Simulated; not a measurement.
# Ti2H3Fe2, a composed functional: a self-consistent calculation at fixed positions

Program: an electronic-structure code (development build), plane waves with its own PAW datasets. The cell is a crystal's, with a point defect. It was generated, and needn't be a real material.

## Input

Lengths are in Å, energies in eV and positions fractional. Keys for the starting density, mixing and convergence are left out.

```yaml
crystal:
  lattice:
    - [4.758894, 0.002379, 0.009172]
    - [-0.580366, 4.688249, -0.02743]
    - [0.005523, -0.015999, 2.857979]
  atoms:
    - { symbol: Ti, position: [0.271862, 0.236614, 0.514475] }
    - { symbol: Ti, position: [0.731891, 0.764329, 0.53648] }
    - { symbol: H, position: [0.502536, 0.993419, 0.95959] }
    - { symbol: H, position: [0.00238, 0.500782, 0.476025] }
    - { symbol: H, position: [0.497143, 0.486584, 0.010101] }
    - { symbol: Fe, position: [0.185828, 0.734124, 0.037824] }
    - { symbol: Fe, position: [0.793266, 0.247633, 0.028527] }
kpoints:
  mp_grid: { grid: [4, 4, 6], shift: [0.5, 0.0, 0.0] }
magnetization:
  spin_polarized: false
scf:
  occupations: { method: fermi_dirac, width: 0.0108 }
  lower_state_search: "off"
hamiltonian:
  pseudopotentials: { kind: paw }
  xc: { exchange: r2scan, correlation: pbesol }
total_charge: -2
basis:
  ecutwfc: 500
```

## Result

- Free energy: -14014.4258 eV per cell, -2002.0608 eV per atom (its zero depends on the PAW datasets)
- Energy extrapolated to zero smearing: -14014.4251 eV per cell
- Valence electrons: 61
- k-points at the start of the run: 48
- Spin: not polarised

Electrons near each atom are the smooth valence density's integral over a sphere (radii in Å: Ti 1.40, H 0.66, Fe 1.40). The spheres may overlap, only waves up to 11 Å⁻¹ are summed, and the values aren't ionic charges.

| Atom | Electrons |
|---|---|
| Ti 1 | 11.38 |
| Ti 2 | 11.41 |
| H 3 | 0.76 |
| H 4 | 0.75 |
| H 5 | 0.73 |
| Fe 6 | 16.26 |
| Fe 7 | 16.28 |

Long-wave Fourier components of the smooth valence density, as its integral over the cell times exp(-iG·r), in electrons:

| h k l | d, Å | Re | Im |
|---|---|---|---|
| 1 0 0 | 4.723 | 6.01 | 0.62 |
| 0 1 0 | 4.688 | -0.27 | -0.11 |
| 1 -1 0 | 3.552 | -8.52 | -0.34 |
| 1 1 0 | 3.141 | 5.99 | 3.04 |
| 0 0 1 | 2.858 | 8.75 | -2.39 |
| 0 1 -1 | 2.453 | -1.07 | -0.70 |
| 1 0 1 | 2.448 | 5.09 | -1.19 |
| 1 0 -1 | 2.442 | 7.67 | 2.51 |
| 0 1 1 | 2.428 | -1.59 | 0.58 |
| 2 0 0 | 2.362 | -25.0 | -1.75 |
| 0 2 0 | 2.344 | -29.2 | -2.02 |
| 1 -1 1 | 2.238 | -28.0 | 5.34 |
| 2 -1 0 | 2.221 | -15.0 | -0.76 |
| 1 -1 -1 | 2.215 | -27.0 | -5.30 |

This state isn't known to be the ground state.
